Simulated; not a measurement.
# RuSr2H6, PBE: a self-consistent calculation at fixed positions

Program: an electronic-structure code (development build), plane waves with its own PAW datasets. The cell matches entry 1541263 of the Crystallography Open Database, at 0.997 times its volume per atom.

## Input

Lengths are in Å, energies in eV and positions fractional. Keys for the starting density, mixing and convergence are left out.

```yaml
crystal:
  lattice:
    - [0.0, 3.795926, 3.795926]
    - [3.795926, 0.0, 3.795926]
    - [3.795926, 3.795926, 0.0]
  atoms:
    - { symbol: Ru, position: [0.0, 0.0, 0.0] }
    - { symbol: Sr, position: [0.25, 0.25, 0.25] }
    - { symbol: Sr, position: [0.75, 0.75, 0.75] }
    - { symbol: H, position: [0.777, 0.223, 0.223] }
    - { symbol: H, position: [0.223, 0.777, 0.223] }
    - { symbol: H, position: [0.223, 0.777, 0.777] }
    - { symbol: H, position: [0.777, 0.223, 0.777] }
    - { symbol: H, position: [0.223, 0.223, 0.777] }
    - { symbol: H, position: [0.777, 0.777, 0.223] }
kpoints:
  mp_grid: { grid: [4, 4, 4], shift: [0.0, 0.0, 0.0] }
magnetization:
  spin_polarized: false
scf:
  occupations: { method: fermi_dirac }
  lower_state_search: "off"
hamiltonian:
  pseudopotentials: { kind: paw }
  xc: pbe
basis:
  ecutwfc: 420
```

## Result

- Free energy: -13067.6156 eV per cell, -1451.9573 eV per atom (its zero depends on the PAW datasets)
- Energy extrapolated to zero smearing: -13067.6156 eV per cell
- Valence electrons: 42
- k-points at the start of the run: 8
- Spin: not polarised

Electrons near each atom are the smooth valence density's integral over a sphere (radii in Å: Ru 1.40, Sr 1.40, H 0.66). The spheres may overlap, only waves up to 11 Å⁻¹ are summed, and the values aren't ionic charges.

| Atom | Electrons |
|---|---|
| Ru 1 | 15.74 |
| Sr 2 | 8.04 |
| Sr 3 | 8.04 |
| H 4 | 0.70 |
| H 5 | 0.70 |
| H 6 | 0.70 |
| H 7 | 0.70 |
| H 8 | 0.70 |
| H 9 | 0.70 |

Long-wave Fourier components of the smooth valence density, as its integral over the cell times exp(-iG·r), in electrons:

| h k l | d, Å | Re | Im |
|---|---|---|---|
| 0 0 1 | 4.383 | 13.5 | 0.00 |
| 0 1 0 | 4.383 | 13.5 | 0.00 |
| 1 0 0 | 4.383 | 13.5 | 0.00 |
| 1 1 1 | 4.383 | 13.5 | 0.00 |
| 0 1 1 | 3.796 | 1.58 | 0.00 |
| 1 0 1 | 3.796 | 1.58 | 0.00 |
| 1 1 0 | 3.796 | 1.58 | 0.00 |
| 0 1 -1 | 2.684 | 15.4 | 0.00 |
| 1 0 -1 | 2.684 | 15.4 | 0.00 |
| 1 1 2 | 2.684 | 15.4 | 0.00 |
| 1 2 1 | 2.684 | 15.4 | 0.00 |
| 1 -1 0 | 2.684 | 15.4 | 0.00 |
| 2 1 1 | 2.684 | 15.4 | 0.00 |
| 0 1 2 | 2.289 | 6.74 | 0.00 |

This state isn't known to be the ground state.
